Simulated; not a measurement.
# HgO3H3CN, a composed functional: a self-consistent calculation at fixed positions

Program: an electronic-structure code (development build), plane waves with its own PAW datasets. The system is an isolated atom, molecule or cluster in a periodic box.

## Input

Lengths are in Å, energies in eV and positions fractional. Keys for the starting density, mixing and convergence are left out.

```yaml
crystal:
  lattice:
    - [11.425924, 0.0, 0.0]
    - [0.0, 11.425924, 0.0]
    - [0.0, 0.0, 11.425924]
  atoms:
    - { symbol: Hg, position: [0.5, 0.5, 0.5] }
    - { symbol: O, position: [0.599149748, 0.599149748, 0.599149748] }
    - { symbol: H, position: [0.588424586, 0.588424586, 0.682751792] }
    - { symbol: O, position: [0.599149748, 0.400850252, 0.400850252] }
    - { symbol: H, position: [0.65130939, 0.34869061, 0.443017816] }
    - { symbol: O, position: [0.400850252, 0.599149748, 0.400850252] }
    - { symbol: H, position: [0.34869061, 0.65130939, 0.443017816] }
    - { symbol: C, position: [0.399217518, 0.399217518, 0.600782482] }
    - { symbol: "N", position: [0.340602888, 0.340602888, 0.659397112] }
kpoints:
  mp_grid: { grid: [1, 1, 1], shift: [0.0, 0.0, 0.0] }
magnetization:
  spin_polarized: false
scf:
  occupations: { method: gaussian, width: 0.0514 }
  lower_state_search: "off"
hamiltonian:
  pseudopotentials: { kind: paw }
  xc: { exchange: r2scan, correlation: pbe }
basis:
  ecutwfc: 500
```

## Result

- Free energy: -16205.7286 eV per cell, -1800.6365 eV per atom (its zero depends on the PAW datasets)
- Energy extrapolated to zero smearing: -16205.7276 eV per cell
- Valence electrons: 50
- k-points at the start of the run: 1
- Spin: not polarised

Electrons near each atom are the smooth valence density's integral over a sphere (radii in Å: Hg 1.40, O 0.95, H 0.66, C 1.06, N 1.02). The spheres may overlap, only waves up to 11 Å⁻¹ are summed, and the values aren't ionic charges.

| Atom | Electrons |
|---|---|
| Hg 1 | 19.21 |
| O 2 | 5.80 |
| H 3 | 1.05 |
| O 4 | 5.81 |
| H 5 | 1.05 |
| O 6 | 5.81 |
| H 7 | 1.05 |
| C 8 | 4.65 |
| N 9 | 5.22 |

Long-wave Fourier components of the smooth valence density, as its integral over the cell times exp(-iG·r), in electrons:

| h k l | d, Å | Re | Im |
|---|---|---|---|
| 0 0 1 | 11.426 | -41.3 | 3.02 |
| 0 1 0 | 11.426 | -41.2 | -2.52 |
| 1 0 0 | 11.426 | -41.2 | -2.52 |
| 0 1 1 | 8.079 | 37.3 | -0.41 |
| 0 1 -1 | 8.079 | 32.6 | 2.26 |
| 1 0 1 | 8.079 | 37.3 | -0.41 |
| 1 0 -1 | 8.079 | 32.6 | 2.26 |
| 1 1 0 | 8.079 | 32.9 | 1.57 |
| 1 -1 0 | 8.079 | 36.8 | 0.00 |
| 1 1 1 | 6.597 | -31.5 | -7.29 |
| 1 1 -1 | 6.597 | -28.1 | 6.89 |
| 1 -1 1 | 6.597 | -30.6 | 8.12 |
| 1 -1 -1 | 6.597 | -30.6 | -8.12 |
| 0 0 2 | 5.713 | 22.0 | -1.65 |

This state isn't known to be the ground state.
